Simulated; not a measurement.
# Se8Be5Tl, a composed functional: a self-consistent calculation at fixed positions

Program: an electronic-structure code (development build), plane waves with its own PAW datasets. The cell is a known structure type with other elements put in, at an estimated volume. It was generated, and needn't be a real material.

## Input

Lengths are in Å, energies in eV and positions fractional. Keys for the starting density, mixing and convergence are left out.

```yaml
crystal:
  lattice:
    - [0.0, 3.475614, 0.0]
    - [9.041025, -1.737807, 0.0]
    - [2.194186, 0.0, -8.363744]
  atoms:
    - { symbol: Se, position: [0.9262, 0.8524, 0.6613] }
    - { symbol: Se, position: [0.0738, 0.1476, 0.3387] }
    - { symbol: Be, position: [0.7954, 0.5908, 0.8336] }
    - { symbol: Be, position: [0.2046, 0.4092, 0.1664] }
    - { symbol: Se, position: [0.6681, 0.3362, 0.007] }
    - { symbol: Se, position: [0.3319, 0.6638, 0.993] }
    - { symbol: Be, position: [0.1571, 0.3142, 0.5181] }
    - { symbol: Be, position: [0.8429, 0.6858, 0.4819] }
    - { symbol: Se, position: [0.585, 0.17, 0.6789] }
    - { symbol: Se, position: [0.415, 0.83, 0.3211] }
    - { symbol: Se, position: [0.2604, 0.5208, 0.6575] }
    - { symbol: Se, position: [0.7396, 0.4792, 0.3425] }
    - { symbol: Be, position: [0.5, 0.0, 0.5] }
    - { symbol: Tl, position: [0.0, 0.0, 0.0] }
kpoints:
  mp_grid: { grid: [5, 2, 2], shift: [0.5, 0.5, 0.0] }
magnetization:
  spin_polarized: false
scf:
  occupations: { method: fermi_dirac }
  lower_state_search: "off"
hamiltonian:
  pseudopotentials: { kind: paw }
  xc: { exchange: { rpw86: 0.15, pbe: 0.85 }, correlation: pbesol }
basis:
  ecutwfc: 420
```

## Result

- Free energy: -55786.4620 eV per cell, -3984.7473 eV per atom (its zero depends on the PAW datasets)
- Energy extrapolated to zero smearing: -55786.2798 eV per cell
- Valence electrons: 151
- k-points at the start of the run: 10
- Spin: not polarised

Electrons near each atom are the smooth valence density's integral over a sphere (radii in Å: Se 1.40, Be 1.31, Tl 1.40). The spheres may overlap, only waves up to 11 Å⁻¹ are summed, and the values aren't ionic charges.

| Atom | Electrons |
|---|---|
| Se 1 | 14.98 |
| Se 2 | 14.98 |
| Be 3 | 1.81 |
| Be 4 | 1.81 |
| Se 5 | 14.91 |
| Se 6 | 14.91 |
| Be 7 | 1.80 |
| Be 8 | 1.80 |
| Se 9 | 14.94 |
| Se 10 | 14.94 |
| Se 11 | 14.98 |
| Se 12 | 14.98 |
| Be 13 | 1.89 |
| Tl 14 | 11.16 |

Long-wave Fourier components of the smooth valence density, as its integral over the cell times exp(-iG·r), in electrons:

| h k l | d, Å | Re | Im |
|---|---|---|---|
| 0 1 0 | 8.745 | -3.52 | 0.00 |
| 0 0 1 | 8.364 | -6.96 | 0.00 |
| 0 1 1 | 6.996 | -7.13 | 0.00 |
| 0 1 -1 | 5.399 | -3.08 | 0.00 |
| 0 2 0 | 4.372 | 1.37 | 0.00 |
| 0 2 1 | 4.355 | 0.69 | 0.00 |
| 0 1 2 | 4.212 | -6.91 | 0.00 |
| 0 0 2 | 4.182 | -1.01 | 0.00 |
| 0 2 -1 | 3.525 | -11.9 | 0.00 |
| 0 2 2 | 3.498 | 0.55 | 0.00 |
| 0 1 -2 | 3.448 | -8.49 | 0.00 |
| 1 0 0 | 3.409 | -4.08 | 0.00 |
| 1 -1 0 | 3.409 | -4.08 | 0.00 |
| 1 0 1 | 3.213 | -5.21 | 0.00 |

This state isn't known to be the ground state.
